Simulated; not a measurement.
# F6PtMn, PBE +U: a self-consistent calculation at fixed positions

Program: an electronic-structure code (development build), plane waves with its own PAW datasets. The cell is strained, with displaced atoms. It was generated, and needn't be a real material.

## Input

Lengths are in Å, energies in eV and positions fractional. Keys for the starting density, mixing and convergence are left out.

```yaml
crystal:
  lattice:
    - [5.096777, -0.043424, 0.023673]
    - [-2.585995, 4.426723, -0.011248]
    - [0.047131, -2.936037, 4.809785]
  atoms:
    - { symbol: F, position: [0.259935, 0.892887, 0.728325] }
    - { symbol: F, position: [0.873867, 0.101855, 0.767794] }
    - { symbol: F, position: [0.608493, 0.438463, 0.754082] }
    - { symbol: F, position: [0.761794, 0.089842, 0.23169] }
    - { symbol: F, position: [0.158641, 0.904485, 0.245897] }
    - { symbol: F, position: [0.305982, 0.4987, 0.268561] }
    - { symbol: Pt, position: [0.96965, 0.964929, 0.956237] }
    - { symbol: Mn, position: [0.489177, 0.988017, 0.50957] }
kpoints:
  mp_grid: { grid: [4, 5, 4], shift: [0.0, 0.0, 0.5] }
magnetization:
  spin_polarized: true
scf:
  occupations: { method: gaussian, width: 0.0172 }
hamiltonian:
  pseudopotentials: { kind: paw }
  xc: pbe
  hubbard:
    projectors: all-electron-ortho-atomic
    sites: [{ species: Mn, l: d, u: 7.66, j: 0.43 }]
basis:
  ecutwfc: 420
```

## Result

- Free energy: -21264.9017 eV per cell, -2658.1127 eV per atom (its zero depends on the PAW datasets)
- Energy extrapolated to zero smearing: -21264.9017 eV per cell
- Valence electrons: 75
- k-points at the start of the run: 40
- Spin: collinear
- Total spin moment of the cell: about 5.0 μB

Electrons near each atom are the smooth valence density's integral over a sphere (radii in Å: F 0.96, Pt 1.40, Mn 1.40). The spheres may overlap, only waves up to 11 Å⁻¹ are summed, and the values aren't ionic charges. The spin moments are the program's own, from other spheres that don't overlap.

| Atom | Electrons | Spin moment, μB |
|---|---|---|
| F 1 | 6.82 | 0.02 |
| F 2 | 6.94 | 0.02 |
| F 3 | 6.76 | 0.03 |
| F 4 | 6.73 | 0.02 |
| F 5 | 6.71 | 0.01 |
| F 6 | 6.72 | 0.01 |
| Pt 7 | 17.66 | 0.16 |
| Mn 8 | 15.37 | 3.63 |

Eigenvalues of the Hubbard occupation matrices (spin up; spin down):

- Mn 8 3d: 0.84 0.97 0.99 1.00 1.00; 0.03 0.03 0.04 0.07 0.11

Long-wave Fourier components of the smooth valence density, as its integral over the cell times exp(-iG·r), in electrons:

| h k l | d, Å | Re | Im |
|---|---|---|---|
| 0 0 1 | 4.810 | 1.40 | 4.42 |
| 1 -1 0 | 4.238 | 0.18 | 0.81 |
| 0 1 -1 | 4.212 | 0.34 | -3.40 |
| 1 0 0 | 4.200 | 2.01 | -1.11 |
| 1 -1 1 | 3.797 | 32.3 | 3.78 |
| 0 1 0 | 3.760 | 31.5 | 1.67 |
| 1 0 -1 | 3.730 | 31.1 | 5.54 |
| 1 0 1 | 2.796 | 13.4 | 4.66 |
| 0 1 -2 | 2.790 | 11.1 | 3.22 |
| 1 -1 -1 | 2.790 | 11.8 | -2.17 |
| 1 -2 1 | 2.563 | 3.72 | 1.47 |
| 2 -1 0 | 2.548 | 7.58 | 6.55 |
| 1 1 -1 | 2.526 | 7.19 | 0.30 |
| 1 -1 2 | 2.429 | -2.79 | 6.77 |

This state isn't known to be the ground state.
